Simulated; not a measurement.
# Cd2Ba4, r2SCAN: a self-consistent calculation at fixed positions

Program: an electronic-structure code (development build), plane waves with its own PAW datasets. The cell is disordered. It was generated, and needn't be a real material.

## Input

Lengths are in Å, energies in eV and positions fractional. Keys for the starting density, mixing and convergence are left out.

```yaml
crystal:
  lattice:
    - [6.461087, 0.825321, -0.377921]
    - [-0.541701, 6.060291, 0.38429]
    - [0.549858, 1.151747, 7.203113]
  atoms:
    - { symbol: Cd, position: [0.837763, 0.010115, 0.83605] }
    - { symbol: Cd, position: [0.025974, 0.667413, 0.272197] }
    - { symbol: Ba, position: [0.340054, 0.965499, 0.937823] }
    - { symbol: Ba, position: [0.050792, 0.523891, 0.746778] }
    - { symbol: Ba, position: [0.623616, 0.400199, 0.136605] }
    - { symbol: Ba, position: [0.511609, 0.823164, 0.458989] }
kpoints:
  mp_grid: { grid: [3, 3, 3], shift: [0.5, 0.5, 0.5] }
magnetization:
  spin_polarized: false
scf:
  occupations: { method: cold, width: 0.013 }
  lower_state_search: "off"
hamiltonian:
  pseudopotentials: { kind: paw }
  xc: r2scan
basis:
  ecutwfc: 500
```

## Result

- Free energy: -40393.3212 eV per cell, -6732.2202 eV per atom (its zero depends on the PAW datasets)
- Energy extrapolated to zero smearing: -40393.3210 eV per cell
- Valence electrons: 80
- k-points at the start of the run: 14
- Spin: not polarised

Electrons near each atom are the smooth valence density's integral over a sphere (radii in Å: Cd 1.40, Ba 1.40). The spheres may overlap, only waves up to 11 Å⁻¹ are summed, and the values aren't ionic charges.

| Atom | Electrons |
|---|---|
| Cd 1 | 18.74 |
| Cd 2 | 18.70 |
| Ba 3 | 7.41 |
| Ba 4 | 7.38 |
| Ba 5 | 7.36 |
| Ba 6 | 7.36 |

Long-wave Fourier components of the smooth valence density, as its integral over the cell times exp(-iG·r), in electrons:

| h k l | d, Å | Re | Im |
|---|---|---|---|
| 0 0 1 | 7.146 | 11.7 | 0.54 |
| 1 0 0 | 6.518 | 17.8 | 9.68 |
| 0 1 0 | 5.956 | 6.25 | 19.3 |
| 0 1 1 | 5.139 | 22.8 | 13.1 |
| 1 0 1 | 4.891 | -5.87 | 5.91 |
| 1 0 -1 | 4.743 | 9.97 | 5.10 |
| 1 1 0 | 4.457 | -0.47 | 20.3 |
| 1 -1 0 | 4.339 | -13.1 | -1.50 |
| 0 1 -1 | 4.164 | -3.18 | -29.1 |
| 1 1 1 | 4.128 | 11.3 | 8.81 |
| 1 -1 -1 | 3.950 | 30.2 | -11.8 |
| 0 0 2 | 3.573 | -19.5 | 18.0 |
| 1 1 -1 | 3.510 | 7.13 | -1.71 |
| 1 -1 1 | 3.507 | -20.1 | 8.57 |

This state isn't known to be the ground state.
